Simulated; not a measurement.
# GaCl, a composed functional: a self-consistent calculation at fixed positions

Program: an electronic-structure code (development build), plane waves with its own PAW datasets. The cell is a known structure type with other elements put in, at an estimated volume. It was generated, and needn't be a real material.

## Input

Lengths are in Å, energies in eV and positions fractional. Keys for the starting density, mixing and convergence are left out.

```yaml
crystal:
  lattice:
    - [0.0, 2.900172, 2.900172]
    - [2.900172, 0.0, 2.900172]
    - [2.900172, 2.900172, 0.0]
  atoms:
    - { symbol: Ga, position: [0.0, 0.0, 0.0] }
    - { symbol: Cl, position: [0.25, 0.25, 0.25] }
kpoints:
  mp_grid: { grid: [5, 5, 5], shift: [0.0, 0.0, 0.0] }
magnetization:
  spin_polarized: false
scf:
  occupations: { method: fermi_dirac }
  lower_state_search: "off"
hamiltonian:
  pseudopotentials: { kind: paw }
  xc: { exchange: r2scan, correlation: pbe }
basis:
  ecutwfc: 500
```

## Result

- Free energy: -4873.2064 eV per cell, -2436.6032 eV per atom (its zero depends on the PAW datasets)
- Energy extrapolated to zero smearing: -4873.2055 eV per cell
- Valence electrons: 20
- k-points at the start of the run: 10
- Spin: not polarised

Electrons near each atom are the smooth valence density's integral over a sphere (radii in Å: Ga 1.40, Cl 1.28). The spheres may overlap, only waves up to 11 Å⁻¹ are summed, and the values aren't ionic charges.

| Atom | Electrons |
|---|---|
| Ga 1 | 11.82 |
| Cl 2 | 6.37 |

Long-wave Fourier components of the smooth valence density, as the integral over the cell of the density times exp(-iG·r), in electrons:

| h k l | d, Å | Re | Im |
|---|---|---|---|
| 0 0 1 | 3.349 | 9.58 | -4.08 |
| 0 1 0 | 3.349 | 9.58 | -4.08 |
| 1 0 0 | 3.349 | 9.58 | -4.08 |
| 1 1 1 | 3.349 | 9.58 | 4.08 |
| 0 1 1 | 2.900 | 5.61 | 0.00 |
| 1 0 1 | 2.900 | 5.61 | 0.00 |
| 1 1 0 | 2.900 | 5.61 | 0.00 |
| 1 2 1 | 2.051 | 8.65 | 0.00 |
| 2 1 1 | 2.051 | 8.65 | 0.00 |
| 0 1 -1 | 2.051 | 8.65 | 0.00 |
| 1 0 -1 | 2.051 | 8.65 | 0.00 |
| 1 1 2 | 2.051 | 8.65 | 0.00 |
| 1 -1 0 | 2.051 | 8.65 | 0.00 |
| 0 1 2 | 1.749 | 6.25 | 0.75 |

This state isn't known to be the ground state.
